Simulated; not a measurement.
# Ag4Rb4O4, PBEsol: a self-consistent calculation at fixed positions

Program: an electronic-structure code (development build), plane waves with its own PAW datasets. The cell is a known structure type with other elements put in, at an estimated volume. It was generated, and needn't be a real material.

## Input

Lengths are in Å, energies in eV and positions fractional. Keys for the starting density, mixing and convergence are left out.

```yaml
crystal:
  lattice:
    - [0.0, 0.0, 6.018904]
    - [4.9977, -4.9977, 3.009452]
    - [4.9977, 4.9977, -3.009452]
  atoms:
    - { symbol: Ag, position: [0.1083, 0.5, 0.2166] }
    - { symbol: Ag, position: [0.3917, 0.2166, 0.5] }
    - { symbol: Ag, position: [0.3917, 0.5, 0.7834] }
    - { symbol: Ag, position: [0.1083, 0.7834, 0.5] }
    - { symbol: Rb, position: [0.7529, 0.1935, 0.1935] }
    - { symbol: Rb, position: [0.0536, 0.1935, 0.8065] }
    - { symbol: Rb, position: [0.7529, 0.8065, 0.8065] }
    - { symbol: Rb, position: [0.4406, 0.8065, 0.1935] }
    - { symbol: O, position: [0.238, 0.7837, 0.7837] }
    - { symbol: O, position: [0.9783, 0.7837, 0.2163] }
    - { symbol: O, position: [0.238, 0.2163, 0.2163] }
    - { symbol: O, position: [0.5457, 0.2163, 0.7837] }
kpoints:
  mp_grid: { grid: [4, 3, 3], shift: [0.5, 0.5, 0.5] }
magnetization:
  spin_polarized: false
scf:
  occupations: { method: fermi_dirac }
  lower_state_search: "off"
hamiltonian:
  pseudopotentials: { kind: paw }
  xc: pbesol
basis:
  ecutwfc: 420
```

## Result

- Free energy: -45199.1140 eV per cell, -3766.5928 eV per atom (its zero depends on the PAW datasets)
- Energy extrapolated to zero smearing: -45199.1139 eV per cell
- Valence electrons: 136
- k-points at the start of the run: 12
- Spin: not polarised

Electrons near each atom are the smooth valence density's integral over a sphere (radii in Å: Ag 1.40, Rb 1.40, O 0.95). The spheres may overlap, only waves up to 11 Å⁻¹ are summed, and the values aren't ionic charges.

| Atom | Electrons |
|---|---|
| Ag 1 | 18.31 |
| Ag 2 | 18.31 |
| Ag 3 | 18.31 |
| Ag 4 | 18.31 |
| Rb 5 | 7.46 |
| Rb 6 | 7.46 |
| Rb 7 | 7.46 |
| Rb 8 | 7.46 |
| O 9 | 5.59 |
| O 10 | 5.59 |
| O 11 | 5.59 |
| O 12 | 5.59 |

Long-wave Fourier components of the smooth valence density, as the integral over the cell of the density times exp(-iG·r), in electrons:

| h k l | d, Å | Re | Im |
|---|---|---|---|
| 0 0 1 | 7.068 | -12.2 | 0.00 |
| 0 1 0 | 7.068 | -12.2 | 0.00 |
| 1 0 0 | 5.156 | 1.35 | -41.4 |
| 1 0 -1 | 5.156 | 1.35 | 41.4 |
| 1 1 0 | 5.156 | 1.35 | 41.4 |
| 1 1 -1 | 5.156 | 1.35 | -41.4 |
| 0 1 1 | 4.998 | -9.44 | 0.00 |
| 0 1 -1 | 4.998 | -9.44 | 0.00 |
| 1 0 1 | 3.589 | -0.60 | -7.21 |
| 1 0 -2 | 3.589 | -0.60 | 7.21 |
| 1 1 1 | 3.589 | -0.60 | 7.21 |
| 1 1 -2 | 3.589 | -0.60 | -7.21 |
| 1 2 0 | 3.589 | -0.60 | 7.21 |
| 1 2 -1 | 3.589 | -0.60 | -7.21 |

This state isn't known to be the ground state.
